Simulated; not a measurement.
# P4Si2Mg2, r2SCAN: a self-consistent calculation at fixed positions

Program: an electronic-structure code (development build), plane waves with its own PAW datasets. The cell is strained, with displaced atoms. It was generated, and needn't be a real material.

## Input

Lengths are in Å, energies in eV and positions fractional. Keys for the starting density, mixing and convergence are left out.

```yaml
crystal:
  lattice:
    - [0.084708, 5.603156, 0.166209]
    - [5.660736, 0.084708, -0.210325]
    - [3.058076, 2.697456, -5.296267]
  atoms:
    - { symbol: P, position: [0.653092, 0.131897, 0.266506] }
    - { symbol: P, position: [0.894408, 0.919575, 0.75227] }
    - { symbol: P, position: [0.055607, 0.613748, 0.269983] }
    - { symbol: P, position: [0.387362, 0.319265, 0.755405] }
    - { symbol: Si, position: [0.993164, 0.050039, 0.951205] }
    - { symbol: Si, position: [0.730711, 0.240621, 0.466472] }
    - { symbol: Mg, position: [0.241966, 0.725054, 0.516534] }
    - { symbol: Mg, position: [0.525612, 0.471179, 0.980403] }
kpoints:
  mp_grid: { grid: [4, 4, 4], shift: [0.5, 0.0, 0.5] }
magnetization:
  spin_polarized: false
scf:
  occupations: { method: fermi_dirac, width: 0.0692 }
  lower_state_search: "off"
hamiltonian:
  pseudopotentials: { kind: paw }
  xc: r2scan
basis:
  ecutwfc: 500
```

## Result

- Free energy: -8169.0887 eV per cell, -1021.1361 eV per atom (its zero depends on the PAW datasets)
- Energy extrapolated to zero smearing: -8169.0887 eV per cell
- Valence electrons: 48
- k-points at the start of the run: 32
- Spin: not polarised

Electrons near each atom are the smooth valence density's integral over a sphere (radii in Å: P 1.39, Si 1.40, Mg 1.40). The spheres may overlap, only waves up to 11 Å⁻¹ are summed, and the values aren't ionic charges.

| Atom | Electrons |
|---|---|
| P 1 | 5.04 |
| P 2 | 4.84 |
| P 3 | 4.55 |
| P 4 | 4.79 |
| Si 5 | 3.66 |
| Si 6 | 3.95 |
| Mg 7 | 9.04 |
| Mg 8 | 9.10 |

Long-wave Fourier components of the smooth valence density, as the integral over the cell of the density times exp(-iG·r), in electrons:

| h k l | d, Å | Re | Im |
|---|---|---|---|
| 0 0 1 | 5.257 | -0.77 | 2.15 |
| 0 1 1 | 5.135 | -4.56 | -6.79 |
| 1 0 0 | 5.064 | -4.38 | -3.02 |
| 0 1 0 | 4.829 | -5.94 | 1.98 |
| 1 0 1 | 4.822 | -3.44 | 5.94 |
| 1 1 1 | 4.042 | 0.05 | 0.33 |
| 1 -1 0 | 3.910 | -0.58 | -2.69 |
| 1 -1 -1 | 3.286 | 17.0 | -12.0 |
| 1 1 2 | 3.220 | 15.5 | -5.17 |
| 1 1 0 | 3.189 | 16.4 | 9.48 |
| 0 1 2 | 3.081 | -5.33 | 4.65 |
| 1 0 -1 | 3.052 | -8.32 | 8.24 |
| 1 -1 1 | 3.007 | 16.1 | 4.94 |
| 1 0 2 | 2.894 | -8.62 | -6.79 |

This state isn't known to be the ground state.
